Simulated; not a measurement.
# O, r2SCAN: a self-consistent calculation at fixed positions

Program: an electronic-structure code (development build), plane waves with its own PAW datasets. The system is an isolated atom, molecule or cluster in a periodic box.

## Input

Lengths are in Å, energies in eV and positions fractional. Keys for the starting density, mixing and convergence are left out.

```yaml
crystal:
  lattice:
    - [9.471667, 0.0, 0.0]
    - [0.0, 10.971082, 0.0]
    - [0.0, 0.0, 10.962103]
  atoms:
    - { symbol: O, position: [0.004926, 0.525374, 0.232951] }
kpoints:
  mp_grid: { grid: [1, 1, 1], shift: [0.0, 0.0, 0.0] }
magnetization:
  spin_polarized: false
scf:
  occupations: { method: fermi_dirac }
  lower_state_search: "off"
hamiltonian:
  pseudopotentials: { kind: paw }
  xc: r2scan
basis:
  ecutwfc: 500
```

## Result

- Free energy: -560.6442 eV per cell, -560.6442 eV per atom (its zero depends on the PAW datasets)
- Energy extrapolated to zero smearing: -560.4533 eV per cell
- Valence electrons: 6
- k-points at the start of the run: 1
- Spin: not polarised

Electrons near each atom are the smooth valence density's integral over a sphere (radii in Å: O 0.95). The spheres may overlap, only waves up to 11 Å⁻¹ are summed, and the values aren't ionic charges.

| Atom | Electrons |
|---|---|
| O 1 | 5.02 |

Long-wave Fourier components of the smooth valence density, as its integral over the cell times exp(-iG·r), in electrons:

| h k l | d, Å | Re | Im |
|---|---|---|---|
| 0 1 0 | 10.971 | -5.75 | 0.93 |
| 0 0 1 | 10.962 | 0.62 | -5.80 |
| 1 0 0 | 9.472 | 5.77 | -0.18 |
| 0 1 1 | 7.755 | 0.30 | 5.65 |
| 0 1 -1 | 7.755 | -1.49 | -5.46 |
| 1 1 0 | 7.170 | -5.51 | 1.06 |
| 1 -1 0 | 7.170 | -5.56 | -0.72 |
| 1 0 1 | 7.167 | 0.43 | -5.59 |
| 1 0 -1 | 7.167 | 0.77 | 5.55 |
| 1 1 1 | 6.000 | 0.45 | 5.43 |
| 1 1 -1 | 6.000 | -1.60 | -5.21 |
| 1 -1 1 | 6.000 | -1.27 | 5.30 |
| 1 -1 -1 | 6.000 | 0.12 | -5.45 |
| 0 2 0 | 5.486 | 5.08 | -1.68 |

This state isn't known to be the ground state.
